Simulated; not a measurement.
# Nd2Mg4, PBE: a self-consistent calculation at fixed positions

Program: an electronic-structure code (development build), plane waves with its own PAW datasets. The cell is disordered. It was generated, and needn't be a real material.

## Input

Lengths are in Å, energies in eV and positions fractional. Keys for the starting density, mixing and convergence are left out.

```yaml
crystal:
  lattice:
    - [5.248395, -1.229188, 0.973423]
    - [-0.130316, 6.452612, 1.408794]
    - [0.36278, 0.885659, 5.825545]
  atoms:
    - { symbol: Nd, position: [0.679581, 0.212657, 0.005272] }
    - { symbol: Nd, position: [0.418251, 0.650497, 0.073267] }
    - { symbol: Mg, position: [0.810594, 0.416157, 0.399691] }
    - { symbol: Mg, position: [0.163921, 0.657738, 0.617558] }
    - { symbol: Mg, position: [0.728272, 0.80226, 0.481415] }
    - { symbol: Mg, position: [0.168849, 0.124602, 0.483533] }
kpoints:
  mp_grid: { grid: [4, 3, 4], shift: [0.5, 0.0, 0.5] }
magnetization:
  spin_polarized: false
scf:
  occupations: { method: fermi_dirac }
  lower_state_search: "off"
hamiltonian:
  pseudopotentials: { kind: paw }
  xc: pbe
basis:
  ecutwfc: 420
```

## Result

- Free energy: -22351.7787 eV per cell, -3725.2965 eV per atom (its zero depends on the PAW datasets)
- Energy extrapolated to zero smearing: -22351.0663 eV per cell
- Valence electrons: 68
- k-points at the start of the run: 24
- Spin: not polarised

Electrons near each atom are the smooth valence density's integral over a sphere (radii in Å: Nd 1.40, Mg 1.40). The spheres may overlap, only waves up to 11 Å⁻¹ are summed, and the values aren't ionic charges.

| Atom | Electrons |
|---|---|
| Nd 1 | 11.53 |
| Nd 2 | 11.54 |
| Mg 3 | 8.96 |
| Mg 4 | 8.95 |
| Mg 5 | 8.95 |
| Mg 6 | 8.85 |

Long-wave Fourier components of the smooth valence density, as its integral over the cell times exp(-iG·r), in electrons:

| h k l | d, Å | Re | Im |
|---|---|---|---|
| 0 1 0 | 5.896 | -7.38 | 3.33 |
| 0 0 1 | 5.269 | -10.7 | -6.29 |
| 1 0 0 | 5.125 | -2.79 | 5.90 |
| 0 1 1 | 5.114 | -6.09 | -3.56 |
| 1 -1 0 | 4.602 | -7.79 | 4.25 |
| 1 0 1 | 4.381 | -12.1 | 7.03 |
| 1 1 1 | 3.677 | 7.99 | 8.17 |
| 1 -1 -1 | 3.565 | -11.0 | 10.8 |
| 1 1 0 | 3.401 | 7.54 | -4.84 |
| 1 -1 1 | 3.375 | -9.43 | 4.04 |
| 0 1 -1 | 3.309 | 2.18 | -7.10 |
| 1 0 -1 | 3.226 | -23.0 | -1.97 |
| 0 2 1 | 3.195 | 1.69 | -8.65 |
| 1 -2 0 | 2.963 | 26.7 | -5.55 |

This state isn't known to be the ground state.
